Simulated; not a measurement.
# ReAuAgCl6, a composed functional: a self-consistent calculation at fixed positions

Program: an electronic-structure code (development build), plane waves with its own PAW datasets. The cell is a crystal's, with a point defect. It was generated, and needn't be a real material.

## Input

Lengths are in Å, energies in eV and positions fractional. Keys for the starting density, mixing and convergence are left out.

```yaml
crystal:
  lattice:
    - [6.651566, -0.079558, -0.013357]
    - [-3.394682, 5.567669, -0.036882]
    - [-3.360082, 1.839734, 5.635265]
  atoms:
    - { symbol: Re, position: [0.548403, 0.521242, 0.524434] }
    - { symbol: Au, position: [0.740018, 0.220758, 0.231756] }
    - { symbol: Ag, position: [0.275917, 0.812976, 0.728552] }
    - { symbol: Cl, position: [0.331952, 0.282577, 0.262919] }
    - { symbol: Cl, position: [0.728239, 0.851349, 0.267465] }
    - { symbol: Cl, position: [0.14439, 0.62269, 0.254908] }
    - { symbol: Cl, position: [0.621375, 0.73404, 0.711561] }
    - { symbol: Cl, position: [0.255854, 0.186938, 0.711251] }
    - { symbol: Cl, position: [0.814908, 0.387216, 0.723586] }
kpoints:
  mp_grid: { grid: [2, 2, 2], shift: [0, 0, 0] }
magnetization:
  spin_polarized: false
scf:
  occupations: { method: fermi_dirac }
hamiltonian:
  pseudopotentials: { kind: paw }
  xc: { exchange: pbe, correlation: pbe, exx: { coeff: 0.157 } }
total_charge: -1
basis:
  ecutwfc: 420
```

## Result

The hybrid ran on the mesh above. Its free energy and density were then corrected to a 4×4×3 mesh, by adding the change that a PBE run showed between the two meshes.

- Free energy: -38081.5320 eV per cell, -4231.2813 eV per atom (its zero depends on the PAW datasets)
- Valence electrons: 96
- k-points at the start of the run: 8
- Spin: not polarised

Electrons near each atom are the smooth valence density's integral over a sphere (radii in Å: Re 1.40, Au 1.40, Ag 1.40, Cl 1.28). The spheres may overlap, only waves up to 11 Å⁻¹ are summed, and the values aren't ionic charges.

| Atom | Electrons |
|---|---|
| Re 1 | 14.81 |
| Au 2 | 17.83 |
| Ag 3 | 17.91 |
| Cl 4 | 6.32 |
| Cl 5 | 6.55 |
| Cl 6 | 6.27 |
| Cl 7 | 6.60 |
| Cl 8 | 6.38 |
| Cl 9 | 6.71 |

Long-wave Fourier components of the smooth valence density, as its integral over the cell times exp(-iG·r), in electrons:

| h k l | d, Å | Re | Im |
|---|---|---|---|
| 0 0 1 | 5.643 | -17.6 | 1.65 |
| 1 -1 -1 | 5.446 | -24.0 | 0.23 |
| 1 0 0 | 5.330 | -17.3 | 2.95 |
| 0 1 0 | 5.277 | -7.09 | 0.57 |
| 1 -1 0 | 4.772 | -11.7 | -2.12 |
| 1 0 -1 | 4.717 | -11.7 | 5.03 |
| 0 1 1 | 4.595 | -13.0 | -4.03 |
| 1 -1 -2 | 3.404 | 30.4 | -3.93 |
| 0 1 -1 | 3.385 | 29.5 | -4.98 |
| 1 0 1 | 3.366 | 29.8 | -4.08 |
| 2 -1 -1 | 3.325 | 26.4 | -7.37 |
| 1 -2 -1 | 3.257 | 22.7 | 0.83 |
| 1 1 0 | 3.190 | 20.5 | -7.44 |
| 1 -1 1 | 2.924 | -1.86 | 2.61 |

This state isn't known to be the ground state.
